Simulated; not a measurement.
# O8Mo2Hg2, PBE: a self-consistent calculation at fixed positions

Program: an electronic-structure code (development build), plane waves with its own PAW datasets. The cell is strained, with displaced atoms. It was generated, and needn't be a real material.

## Input

Lengths are in Å, energies in eV and positions fractional. Keys for the starting density, mixing and convergence are left out.

```yaml
crystal:
  lattice:
    - [0.014913, 5.965569, 0.021221]
    - [5.669719, -2.968891, 0.058025]
    - [1.907714, -0.011905, -4.772921]
  atoms:
    - { symbol: O, position: [0.193974, 0.19132, 0.963823] }
    - { symbol: O, position: [0.008504, 0.801691, 0.533806] }
    - { symbol: O, position: [0.816336, 0.802587, 0.031889] }
    - { symbol: O, position: [0.011464, 0.199618, 0.465657] }
    - { symbol: O, position: [0.478158, 0.234708, 0.522168] }
    - { symbol: O, position: [0.251934, 0.783178, 0.965424] }
    - { symbol: O, position: [0.522231, 0.765483, 0.45827] }
    - { symbol: O, position: [0.753614, 0.234288, 0.024493] }
    - { symbol: Mo, position: [0.181949, 0.005436, 0.746283] }
    - { symbol: Mo, position: [0.812192, 0.994817, 0.259455] }
    - { symbol: Hg, position: [0.496085, 0.498435, 0.001654] }
    - { symbol: Hg, position: [0.001187, 0.503196, 0.512161] }
kpoints:
  mp_grid: { grid: [4, 4, 4], shift: [0.5, 0.5, 0.5] }
magnetization:
  spin_polarized: false
scf:
  occupations: { method: fermi_dirac }
  lower_state_search: "off"
hamiltonian:
  pseudopotentials: { kind: paw }
  xc: pbe
basis:
  ecutwfc: 420
```

## Result

- Free energy: -42075.2484 eV per cell, -3506.2707 eV per atom (its zero depends on the PAW datasets)
- Energy extrapolated to zero smearing: -42075.2484 eV per cell
- Valence electrons: 116
- k-points at the start of the run: 32
- Spin: not polarised

Electrons near each atom are the smooth valence density's integral over a sphere (radii in Å: O 0.95, Mo 1.40, Hg 1.40). The spheres may overlap, only waves up to 11 Å⁻¹ are summed, and the values aren't ionic charges.

| Atom | Electrons |
|---|---|
| O 1 | 5.79 |
| O 2 | 5.81 |
| O 3 | 5.73 |
| O 4 | 5.76 |
| O 5 | 5.67 |
| O 6 | 5.71 |
| O 7 | 5.73 |
| O 8 | 5.64 |
| Mo 9 | 14.20 |
| Mo 10 | 13.91 |
| Hg 11 | 18.58 |
| Hg 12 | 18.70 |

Long-wave Fourier components of the smooth valence density, as its integral over the cell times exp(-iG·r), in electrons:

| h k l | d, Å | Re | Im |
|---|---|---|---|
| 0 1 0 | 5.297 | -1.61 | 0.08 |
| 1 0 0 | 5.214 | 12.8 | -1.20 |
| 1 -1 0 | 5.182 | 13.3 | -1.02 |
| 0 0 1 | 4.795 | -0.73 | 0.90 |
| 0 1 1 | 4.437 | 0.79 | -1.18 |
| 1 -1 -1 | 3.891 | 4.51 | 0.85 |
| 1 0 1 | 3.875 | -4.91 | 2.16 |
| 1 0 -1 | 3.263 | -41.9 | -1.87 |
| 1 -1 1 | 3.238 | 41.2 | -1.52 |
| 0 1 -1 | 3.050 | -0.54 | 0.36 |
| 1 1 0 | 3.048 | 8.37 | 0.16 |
| 1 -2 0 | 3.029 | 8.70 | 0.41 |
| 1 1 1 | 3.028 | 38.4 | -1.07 |
| 1 -2 -1 | 3.022 | -38.4 | -2.32 |

This state isn't known to be the ground state.
